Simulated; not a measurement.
# TaO, r2SCAN: a self-consistent calculation at fixed positions

Program: an electronic-structure code (development build), plane waves with its own PAW datasets. The cell matches entry 9008732 of the Crystallography Open Database, at 1.042 times its volume per atom.

## Input

Lengths are in Å, energies in eV and positions fractional. Keys for the starting density, mixing and convergence are left out.

```yaml
crystal:
  lattice:
    - [0.0, 2.24133816, 2.24133816]
    - [2.24133816, 0.0, 2.24133816]
    - [2.24133816, 2.24133816, 0.0]
  atoms:
    - { symbol: Ta, position: [0.0, 0.0, 0.0] }
    - { symbol: O, position: [0.5, 0.5, 0.5] }
kpoints:
  mp_grid: { grid: [7, 7, 7], shift: [0.0, 0.0, 0.0] }
magnetization:
  spin_polarized: false
scf:
  occupations: { method: fermi_dirac, width: 0.0907 }
  lower_state_search: "off"
hamiltonian:
  pseudopotentials: { kind: paw }
  xc: r2scan
basis:
  ecutwfc: 500
```

## Result

- Free energy: -10512.1937 eV per cell, -5256.0969 eV per atom (its zero depends on the PAW datasets)
- Energy extrapolated to zero smearing: -10512.1652 eV per cell
- Valence electrons: 19
- k-points at the start of the run: 20
- Spin: not polarised

Electrons near each atom are the smooth valence density's integral over a sphere (radii in Å: Ta 1.40, O 0.95). The spheres may overlap, only waves up to 11 Å⁻¹ are summed, and the values aren't ionic charges.

| Atom | Electrons |
|---|---|
| Ta 1 | 11.37 |
| O 2 | 5.82 |

Long-wave Fourier components of the smooth valence density, as its integral over the cell times exp(-iG·r), in electrons:

| h k l | d, Å | Re | Im |
|---|---|---|---|
| 0 0 1 | 2.588 | 1.48 | 0.00 |
| 0 1 0 | 2.588 | 1.48 | 0.00 |
| 1 0 0 | 2.588 | 1.48 | 0.00 |
| 1 1 1 | 2.588 | 1.48 | 0.00 |
| 0 1 1 | 2.241 | 7.73 | 0.00 |
| 1 0 1 | 2.241 | 7.73 | 0.00 |
| 1 1 0 | 2.241 | 7.73 | 0.00 |
| 0 1 -1 | 1.585 | 4.00 | 0.00 |
| 1 0 -1 | 1.585 | 4.00 | 0.00 |
| 1 1 2 | 1.585 | 4.00 | 0.00 |
| 1 2 1 | 1.585 | 4.00 | 0.00 |
| 1 -1 0 | 1.585 | 4.00 | 0.00 |
| 2 1 1 | 1.585 | 4.00 | 0.00 |
| 0 1 2 | 1.352 | -0.45 | 0.00 |

This state isn't known to be the ground state.
